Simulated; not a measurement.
# Pt4In2Sr4, PBEsol: a self-consistent calculation at fixed positions

Program: an electronic-structure code (development build), plane waves with its own PAW datasets. The cell is strained, with displaced atoms. It was generated, and needn't be a real material.

## Input

Lengths are in Å, energies in eV and positions fractional. Keys for the starting density, mixing and convergence are left out.

```yaml
crystal:
  lattice:
    - [5.10437, 3.014308, -0.002328]
    - [5.073008, -2.960547, 0.027313]
    - [1.855391, 0.049912, -8.148098]
  atoms:
    - { symbol: Pt, position: [0.310033, 0.938532, 0.011844] }
    - { symbol: Pt, position: [0.967213, 0.695191, 0.523891] }
    - { symbol: Pt, position: [0.694876, 0.995773, 0.015297] }
    - { symbol: Pt, position: [0.978431, 0.295447, 0.50973] }
    - { symbol: In, position: [0.106068, 0.9223, 0.744558] }
    - { symbol: In, position: [0.877192, 0.144318, 0.22166] }
    - { symbol: Sr, position: [0.52593, 0.231934, 0.645229] }
    - { symbol: Sr, position: [0.810508, 0.521233, 0.881265] }
    - { symbol: Sr, position: [0.512424, 0.771669, 0.342586] }
    - { symbol: Sr, position: [0.232939, 0.51237, 0.171795] }
kpoints:
  mp_grid: { grid: [4, 4, 3], shift: [0.5, 0.5, 0.5] }
magnetization:
  spin_polarized: false
scf:
  occupations: { method: fermi_dirac, width: 0.059 }
  lower_state_search: "off"
hamiltonian:
  pseudopotentials: { kind: paw }
  xc: pbesol
basis:
  ecutwfc: 420
```

## Result

- Free energy: -74560.9122 eV per cell, -7456.0912 eV per atom (its zero depends on the PAW datasets)
- Energy extrapolated to zero smearing: -74560.8842 eV per cell
- Valence electrons: 138
- k-points at the start of the run: 24
- Spin: not polarised

Electrons near each atom are the smooth valence density's integral over a sphere (radii in Å: Pt 1.40, In 1.40, Sr 1.40). The spheres may overlap, only waves up to 11 Å⁻¹ are summed, and the values aren't ionic charges.

| Atom | Electrons |
|---|---|
| Pt 1 | 17.13 |
| Pt 2 | 17.09 |
| Pt 3 | 17.09 |
| Pt 4 | 17.18 |
| In 5 | 11.61 |
| In 6 | 11.61 |
| Sr 7 | 8.11 |
| Sr 8 | 8.15 |
| Sr 9 | 8.12 |
| Sr 10 | 8.15 |

Long-wave Fourier components of the smooth valence density, as its integral over the cell times exp(-iG·r), in electrons:

| h k l | d, Å | Re | Im |
|---|---|---|---|
| 0 0 1 | 8.152 | 2.20 | -1.33 |
| 1 0 0 | 5.138 | 23.9 | 7.48 |
| 0 1 0 | 5.101 | 22.8 | 4.03 |
| 1 1 0 | 4.964 | 0.37 | -5.26 |
| 1 1 1 | 4.726 | 2.78 | -2.14 |
| 1 0 1 | 4.608 | -25.3 | 3.29 |
| 0 1 1 | 4.543 | 25.7 | 6.64 |
| 0 1 -1 | 4.135 | 29.5 | 5.12 |
| 1 0 -1 | 4.125 | -28.6 | -8.45 |
| 0 0 2 | 4.076 | 28.0 | -13.6 |
| 1 1 -1 | 3.879 | 4.83 | 0.56 |
| 1 1 2 | 3.556 | -7.33 | -7.58 |
| 1 0 2 | 3.402 | 0.02 | 2.33 |
| 0 1 2 | 3.360 | -4.06 | 0.16 |

This state isn't known to be the ground state.
